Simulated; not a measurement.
# Er8Pt4, a composed functional: a self-consistent calculation at fixed positions

Program: an electronic-structure code (development build), plane waves with its own PAW datasets. The cell is a known structure type with other elements put in, at an estimated volume. It was generated, and needn't be a real material.

## Input

Lengths are in Å, energies in eV and positions fractional. Keys for the starting density, mixing and convergence are left out.

```yaml
crystal:
  lattice:
    - [6.91884557, 0.0, 0.0]
    - [0.0, 4.71367371, 0.0]
    - [0.0, 0.0, 8.61287099]
  atoms:
    - { symbol: Er, position: [0.983, 0.25, 0.675] }
    - { symbol: Er, position: [0.517, 0.75, 0.175] }
    - { symbol: Er, position: [0.483, 0.25, 0.825] }
    - { symbol: Er, position: [0.017, 0.75, 0.325] }
    - { symbol: Er, position: [0.852, 0.25, 0.074] }
    - { symbol: Er, position: [0.648, 0.75, 0.574] }
    - { symbol: Er, position: [0.352, 0.25, 0.426] }
    - { symbol: Er, position: [0.148, 0.75, 0.926] }
    - { symbol: Pt, position: [0.257, 0.25, 0.103] }
    - { symbol: Pt, position: [0.243, 0.75, 0.603] }
    - { symbol: Pt, position: [0.757, 0.25, 0.397] }
    - { symbol: Pt, position: [0.743, 0.75, 0.897] }
kpoints:
  mp_grid: { grid: [3, 4, 2], shift: [0.5, 0.5, 0.5] }
magnetization:
  spin_polarized: false
scf:
  occupations: { method: fermi_dirac }
  lower_state_search: standard
hamiltonian:
  pseudopotentials: { kind: paw }
  xc: { exchange: r2scan, correlation: pbe }
basis:
  ecutwfc: 500
```

## Result

- Free energy: -146906.5031 eV per cell, -12242.2086 eV per atom (its zero depends on the PAW datasets)
- Energy extrapolated to zero smearing: -146905.0496 eV per cell
- Valence electrons: 248
- k-points at the start of the run: 12 (the crystal's symmetry wasn't imposed)
- Spin: not polarised

Electrons near each atom are the smooth valence density's integral over a sphere (radii in Å: Er 1.40, Pt 1.40). The spheres may overlap, only waves up to 11 Å⁻¹ are summed, and the values aren't ionic charges.

| Atom | Electrons |
|---|---|
| Er 1 | 20.01 |
| Er 2 | 20.01 |
| Er 3 | 20.01 |
| Er 4 | 20.01 |
| Er 5 | 20.12 |
| Er 6 | 20.12 |
| Er 7 | 20.12 |
| Er 8 | 20.12 |
| Pt 9 | 17.13 |
| Pt 10 | 17.13 |
| Pt 11 | 17.13 |
| Pt 12 | 17.13 |

Long-wave Fourier components of the smooth valence density, as its integral over the cell times exp(-iG·r), in electrons:

| h k l | d, Å | Re | Im |
|---|---|---|---|
| 1 0 1 | 5.394 | 4.14 | 0.00 |
| 1 0 -1 | 5.394 | 4.14 | 0.00 |
| 0 0 2 | 4.306 | 16.2 | 0.00 |
| 0 1 1 | 4.135 | -2.85 | 0.00 |
| 0 1 -1 | 4.135 | 2.85 | 0.00 |
| 1 0 2 | 3.656 | -1.91 | 0.00 |
| 1 0 -2 | 3.656 | 1.91 | 0.00 |
| 1 1 1 | 3.549 | 2.78 | 0.00 |
| 1 1 -1 | 3.549 | 2.78 | 0.00 |
| 1 -1 1 | 3.549 | -2.78 | 0.00 |
| 1 -1 -1 | 3.549 | -2.78 | 0.00 |
| 2 0 0 | 3.459 | -5.35 | 0.00 |
| 2 0 1 | 3.210 | 17.1 | 0.00 |
| 2 0 -1 | 3.210 | -17.1 | 0.00 |

This state isn't known to be the ground state.
